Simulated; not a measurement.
# Ni3Hf, a composed functional: a self-consistent calculation at fixed positions

Program: an electronic-structure code (development build), plane waves with its own PAW datasets. The cell is a known structure type with other elements put in, at an estimated volume. It was generated, and needn't be a real material.

## Input

Lengths are in Å, energies in eV and positions fractional. Keys for the starting density, mixing and convergence are left out.

```yaml
crystal:
  lattice:
    - [3.74993, 0.0, 0.0]
    - [0.0, 3.74993, 0.0]
    - [0.0, 0.0, 3.74993]
  atoms:
    - { symbol: Ni, position: [0.0, 0.5, 0.5], spin: 2.0 }
    - { symbol: Ni, position: [0.5, 0.0, 0.5], spin: -2.0 }
    - { symbol: Ni, position: [0.5, 0.5, 0.0], spin: 2.0 }
    - { symbol: Hf, position: [0.0, 0.0, 0.0] }
kpoints:
  mp_grid: { grid: [5, 5, 5], shift: [0, 0, 0] }
magnetization:
  spin_polarized: true
scf:
  occupations: { method: cold, width: 0.0461 }
hamiltonian:
  pseudopotentials: { kind: paw }
  xc: { exchange: pbe, correlation: pbe, exx: { coeff: 0.186 } }
basis:
  ecutwfc: 420
```

## Result

- Free energy: -33236.4015 eV per cell, -8309.1004 eV per atom (its zero depends on the PAW datasets)
- Energy extrapolated to zero smearing: -33236.4013 eV per cell
- Valence electrons: 80
- k-points at the start of the run: 18
- Spin: collinear, with every site's spin moment under 0.01 μB

Electrons near each atom are the smooth valence density's integral over a sphere (radii in Å: Ni 1.38, Hf 1.40). The spheres may overlap, only waves up to 11 Å⁻¹ are summed, and the values aren't ionic charges.

| Atom | Electrons |
|---|---|
| Ni 1 | 17.93 |
| Ni 2 | 17.93 |
| Ni 3 | 17.93 |
| Hf 4 | 24.16 |

Long-wave Fourier components of the smooth valence density, as the integral over the cell of the density times exp(-iG·r), in electrons:

| h k l | d, Å | Re | Im |
|---|---|---|---|
| 0 0 1 | 3.750 | 4.68 | 0.00 |
| 0 1 0 | 3.750 | 4.68 | 0.00 |
| 1 0 0 | 3.750 | 4.68 | 0.00 |
| 0 1 1 | 2.652 | 3.09 | 0.00 |
| 0 1 -1 | 2.652 | 3.09 | 0.00 |
| 1 0 1 | 2.652 | 3.09 | 0.00 |
| 1 0 -1 | 2.652 | 3.09 | 0.00 |
| 1 1 0 | 2.652 | 3.09 | 0.00 |
| 1 -1 0 | 2.652 | 3.09 | 0.00 |
| 1 1 1 | 2.165 | 46.7 | 0.00 |
| 1 1 -1 | 2.165 | 46.7 | 0.00 |
| 1 -1 1 | 2.165 | 46.7 | 0.00 |
| 1 -1 -1 | 2.165 | 46.7 | 0.00 |
| 0 0 2 | 1.875 | 40.9 | 0.00 |

This state isn't known to be the ground state.
